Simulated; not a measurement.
# Rb2F6V2, r2SCAN: a self-consistent calculation at fixed positions

Program: an electronic-structure code (development build), plane waves with its own PAW datasets. The cell matches entry 4344528 of the Crystallography Open Database, at 1.004 times its volume per atom.

## Input

Lengths are in Å, energies in eV and positions fractional. Keys for the starting density, mixing and convergence are left out.

```yaml
crystal:
  lattice:
    - [4.18760743, 0.0, 4.18760743]
    - [0.0, 4.18760743, 0.0]
    - [4.18760743, 0.0, -4.18760743]
  atoms:
    - { symbol: Rb, position: [0.0, 0.0, 0.0] }
    - { symbol: Rb, position: [0.5, 0.0, 0.5] }
    - { symbol: F, position: [0.25, 0.5, 0.25] }
    - { symbol: F, position: [0.75, 0.5, 0.75] }
    - { symbol: F, position: [0.25, 0.5, 0.75] }
    - { symbol: F, position: [0.75, 0.5, 0.25] }
    - { symbol: F, position: [0.0, 0.0, 0.5] }
    - { symbol: F, position: [0.5, 0.0, 0.0] }
    - { symbol: V, position: [0.0, 0.5, 0.5], spin: 2.0 }
    - { symbol: V, position: [0.5, 0.5, 0.0], spin: -2.0 }
kpoints:
  mp_grid: { grid: [3, 4, 3], shift: [0.5, 0.5, 0.5] }
magnetization:
  spin_polarized: true
scf:
  occupations: { method: methfessel_paxton, width: 0.1418 }
hamiltonian:
  pseudopotentials: { kind: paw }
  xc: r2scan
basis:
  ecutwfc: 500
```

## Result

- Free energy: -17262.1985 eV per cell, -1726.2199 eV per atom (its zero depends on the PAW datasets)
- Energy extrapolated to zero smearing: -17262.1985 eV per cell
- Valence electrons: 86
- k-points at the start of the run: 6
- Spin: collinear
- Total spin moment of the cell: about 0.0 μB

Electrons near each atom are the smooth valence density's integral over a sphere (radii in Å: Rb 1.40, F 0.96, V 1.40). The spheres may overlap, only waves up to 11 Å⁻¹ are summed, and the values aren't ionic charges. The spin moments are the program's own, from other spheres that don't overlap.

| Atom | Electrons | Spin moment, μB |
|---|---|---|
| Rb 1 | 7.49 | 0.00 |
| Rb 2 | 7.49 | 0.00 |
| F 3 | 6.76 | 0.00 |
| F 4 | 6.76 | 0.00 |
| F 5 | 6.76 | 0.00 |
| F 6 | 6.76 | 0.00 |
| F 7 | 6.76 | 0.03 |
| F 8 | 6.76 | -0.03 |
| V 9 | 12.21 | 2.27 |
| V 10 | 12.21 | -2.27 |

Long-wave Fourier components of the smooth valence density, as its integral over the cell times exp(-iG·r), in electrons:

| h k l | d, Å | Re | Im |
|---|---|---|---|
| 1 0 -1 | 4.188 | -20.9 | 0.00 |
| 0 1 0 | 4.188 | -20.9 | 0.00 |
| 1 0 1 | 4.188 | -20.9 | 0.00 |
| 0 0 2 | 2.961 | 13.8 | 0.00 |
| 1 1 1 | 2.961 | 13.8 | 0.00 |
| 1 1 -1 | 2.961 | 13.8 | 0.00 |
| 1 -1 1 | 2.961 | 13.8 | 0.00 |
| 1 -1 -1 | 2.961 | 13.8 | 0.00 |
| 2 0 0 | 2.961 | 13.8 | 0.00 |
| 0 1 2 | 2.418 | 20.4 | 0.00 |
| 0 1 -2 | 2.418 | 20.4 | 0.00 |
| 2 1 0 | 2.418 | 20.4 | 0.00 |
| 2 -1 0 | 2.418 | 20.4 | 0.00 |
| 2 0 -2 | 2.094 | 41.8 | 0.00 |

This state isn't known to be the ground state.
